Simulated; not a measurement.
# Ti2Ge4, PBE0: a self-consistent calculation at fixed positions

Program: an electronic-structure code (development build), plane waves with its own PAW datasets. The cell matches entry 1539268 of the Crystallography Open Database, at 1.046 times its volume per atom.

## Input

Lengths are in Å, energies in eV and positions fractional. Keys for the starting density, mixing and convergence are left out.

```yaml
crystal:
  lattice:
    - [0.0, 2.553194, 4.362257]
    - [0.0, -2.553194, 4.362257]
    - [4.499307, 2.553194, 0.0]
  atoms:
    - { symbol: Ti, position: [0.0, 0.0, 0.0] }
    - { symbol: Ti, position: [0.25, 0.25, 0.5] }
    - { symbol: Ge, position: [0.667, 0.333, 0.666] }
    - { symbol: Ge, position: [0.333, 0.667, 0.334] }
    - { symbol: Ge, position: [0.583, 0.917, 0.834] }
    - { symbol: Ge, position: [0.917, 0.583, 0.166] }
kpoints:
  mp_grid: { grid: [3, 3, 2], shift: [0, 0, 0] }
magnetization:
  spin_polarized: false
scf:
  occupations: { method: cold, width: 0.0309 }
hamiltonian:
  pseudopotentials: { kind: paw }
  xc: pbe0
basis:
  ecutwfc: 420
```

## Result

The hybrid ran on the mesh above. Its free energy and density were then corrected to a 5×5×4 mesh, by adding the change that a PBE run showed between the two meshes.

- Free energy: -22184.2009 eV per cell, -3697.3668 eV per atom (its zero depends on the PAW datasets)
- Valence electrons: 80
- k-points at the start of the run: 8
- Spin: not polarised

Electrons near each atom are the smooth valence density's integral over a sphere (radii in Å: Ti 1.40, Ge 1.40). The spheres may overlap, only waves up to 11 Å⁻¹ are summed, and the values aren't ionic charges.

| Atom | Electrons |
|---|---|
| Ti 1 | 10.87 |
| Ti 2 | 10.87 |
| Ge 3 | 13.00 |
| Ge 4 | 13.00 |
| Ge 5 | 13.00 |
| Ge 6 | 13.00 |

Long-wave Fourier components of the smooth valence density, as its integral over the cell times exp(-iG·r), in electrons:

| h k l | d, Å | Re | Im |
|---|---|---|---|
| 0 1 0 | 3.958 | -2.23 | 2.23 |
| 0 1 -1 | 3.958 | -2.24 | -2.24 |
| 1 0 0 | 3.958 | -2.23 | 2.23 |
| 1 0 1 | 3.958 | -2.24 | -2.24 |
| 1 1 1 | 3.132 | -5.01 | 0.00 |
| 1 1 -1 | 3.132 | -5.01 | 0.00 |
| 0 1 1 | 2.480 | 23.2 | 23.2 |
| 0 1 -2 | 2.480 | 23.2 | -23.2 |
| 1 0 2 | 2.480 | 23.2 | -23.2 |
| 1 0 -1 | 2.480 | 23.2 | 23.2 |
| 1 2 0 | 2.433 | -2.54 | -2.54 |
| 1 2 -1 | 2.433 | -2.54 | 2.54 |
| 2 1 0 | 2.433 | -2.54 | -2.54 |
| 2 1 1 | 2.433 | -2.54 | 2.54 |

This state isn't known to be the ground state.
